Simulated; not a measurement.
# SiFe, PBE: a self-consistent calculation at fixed positions

Program: an electronic-structure code (development build), plane waves with its own PAW datasets. The system is an isolated atom, molecule or cluster in a periodic box.

## Input

Lengths are in Å, energies in eV and positions fractional. Keys for the starting density, mixing and convergence are left out.

```yaml
crystal:
  lattice:
    - [5.712139, 0.0, 0.0]
    - [0.0, 9.180519, 0.0]
    - [0.0, 0.0, 8.328849]
  atoms:
    - { symbol: Si, position: [0.166773, 0.258264, 0.109102] }
    - { symbol: Fe, position: [0.132014, 0.131682, 0.41641] }
kpoints:
  mp_grid: { grid: [1, 1, 1], shift: [0.0, 0.0, 0.0] }
magnetization:
  spin_polarized: false
scf:
  occupations: { method: fermi_dirac }
  lower_state_search: "off"
hamiltonian:
  pseudopotentials: { kind: paw }
  xc: pbe
basis:
  ecutwfc: 420
```

## Result

- Free energy: -5106.8331 eV per cell, -2553.4165 eV per atom (its zero depends on the PAW datasets)
- Energy extrapolated to zero smearing: -5106.6002 eV per cell
- Valence electrons: 20
- k-points at the start of the run: 1
- Spin: not polarised

Electrons near each atom are the smooth valence density's integral over a sphere (radii in Å: Si 1.40, Fe 1.40). The spheres may overlap, only waves up to 11 Å⁻¹ are summed, and the values aren't ionic charges.

| Atom | Electrons |
|---|---|
| Si 1 | 2.57 |
| Fe 2 | 14.86 |

Long-wave Fourier components of the smooth valence density, as its integral over the cell times exp(-iG·r), in electrons:

| h k l | d, Å | Re | Im |
|---|---|---|---|
| 0 1 0 | 9.181 | 10.2 | -14.7 |
| 0 0 1 | 8.329 | -10.6 | -9.86 |
| 0 1 1 | 6.169 | -15.8 | 2.16 |
| 0 1 -1 | 6.169 | -1.27 | 12.1 |
| 1 0 0 | 5.712 | 11.0 | -12.9 |
| 1 1 0 | 4.850 | -3.36 | -14.8 |
| 1 -1 0 | 4.850 | 15.7 | 1.31 |
| 1 0 1 | 4.711 | -13.4 | 1.71 |
| 1 0 -1 | 4.711 | -0.65 | 12.6 |
| 0 2 0 | 4.590 | -3.37 | -13.3 |
| 1 1 1 | 4.191 | -7.60 | 12.3 |
| 1 1 -1 | 4.191 | 6.96 | 8.91 |
| 1 -1 1 | 4.191 | -9.39 | -6.94 |
| 1 -1 -1 | 4.191 | -10.7 | 8.59 |

This state isn't known to be the ground state.
